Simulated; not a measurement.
# OsMgBa2O6, r2SCAN: a self-consistent calculation at fixed positions

Program: an electronic-structure code (development build), plane waves with its own PAW datasets. The cell is a known structure type with other elements put in, at an estimated volume. It was generated, and needn't be a real material.

## Input

Lengths are in Å, energies in eV and positions fractional. Keys for the starting density, mixing and convergence are left out.

```yaml
crystal:
  lattice:
    - [0.0, 4.03620004, 4.03620004]
    - [4.03620004, 0.0, 4.03620004]
    - [4.03620004, 4.03620004, 0.0]
  atoms:
    - { symbol: Os, position: [0.0, 0.0, 0.0], spin: 2.0 }
    - { symbol: Mg, position: [0.5, 0.5, 0.5] }
    - { symbol: Ba, position: [0.25, 0.25, 0.25] }
    - { symbol: Ba, position: [0.75, 0.75, 0.75] }
    - { symbol: O, position: [0.760145679, 0.239854321, 0.239854321] }
    - { symbol: O, position: [0.239854321, 0.760145679, 0.760145679] }
    - { symbol: O, position: [0.239854321, 0.760145679, 0.239854321] }
    - { symbol: O, position: [0.760145679, 0.239854321, 0.760145679] }
    - { symbol: O, position: [0.239854321, 0.239854321, 0.760145679] }
    - { symbol: O, position: [0.760145679, 0.760145679, 0.239854321] }
kpoints:
  mp_grid: { grid: [4, 4, 4], shift: [0.0, 0.0, 0.0] }
magnetization:
  spin_polarized: true
scf:
  occupations: { method: fermi_dirac, width: 0.0476 }
hamiltonian:
  pseudopotentials: { kind: paw }
  xc: r2scan
basis:
  ecutwfc: 500
```

## Result

- Free energy: -28673.4727 eV per cell, -2867.3473 eV per atom (its zero depends on the PAW datasets)
- Energy extrapolated to zero smearing: -28673.4551 eV per cell
- Valence electrons: 82
- k-points at the start of the run: 8
- Spin: collinear
- Total spin moment of the cell: about 2.0 μB

Electrons near each atom are the smooth valence density's integral over a sphere (radii in Å: Os 1.40, Mg 1.40, Ba 1.40, O 0.95). The spheres may overlap, only waves up to 11 Å⁻¹ are summed, and the values aren't ionic charges. The spin moments are the program's own, from other spheres that don't overlap.

| Atom | Electrons | Spin moment, μB |
|---|---|---|
| Os 1 | 15.67 | 0.90 |
| Mg 2 | 9.51 | 0.00 |
| Ba 3 | 7.40 | 0.01 |
| Ba 4 | 7.40 | 0.01 |
| O 5 | 5.75 | 0.08 |
| O 6 | 5.75 | 0.08 |
| O 7 | 5.75 | 0.08 |
| O 8 | 5.75 | 0.08 |
| O 9 | 5.75 | 0.08 |
| O 10 | 5.75 | 0.08 |

Long-wave Fourier components of the smooth valence density, as its integral over the cell times exp(-iG·r), in electrons:

| h k l | d, Å | Re | Im |
|---|---|---|---|
| 0 0 1 | 4.661 | 5.83 | 0.00 |
| 0 1 0 | 4.661 | 5.83 | 0.00 |
| 1 0 0 | 4.661 | 5.83 | 0.00 |
| 1 1 1 | 4.661 | 5.83 | 0.00 |
| 0 1 1 | 4.036 | 19.0 | 0.00 |
| 1 0 1 | 4.036 | 19.0 | 0.00 |
| 1 1 0 | 4.036 | 19.0 | 0.00 |
| 0 1 -1 | 2.854 | 12.9 | 0.00 |
| 1 0 -1 | 2.854 | 12.9 | 0.00 |
| 1 1 2 | 2.854 | 12.9 | 0.00 |
| 1 2 1 | 2.854 | 12.9 | 0.00 |
| 1 -1 0 | 2.854 | 12.9 | 0.00 |
| 2 1 1 | 2.854 | 12.9 | 0.00 |
| 0 0 2 | 2.330 | -12.7 | 0.00 |

This state isn't known to be the ground state.
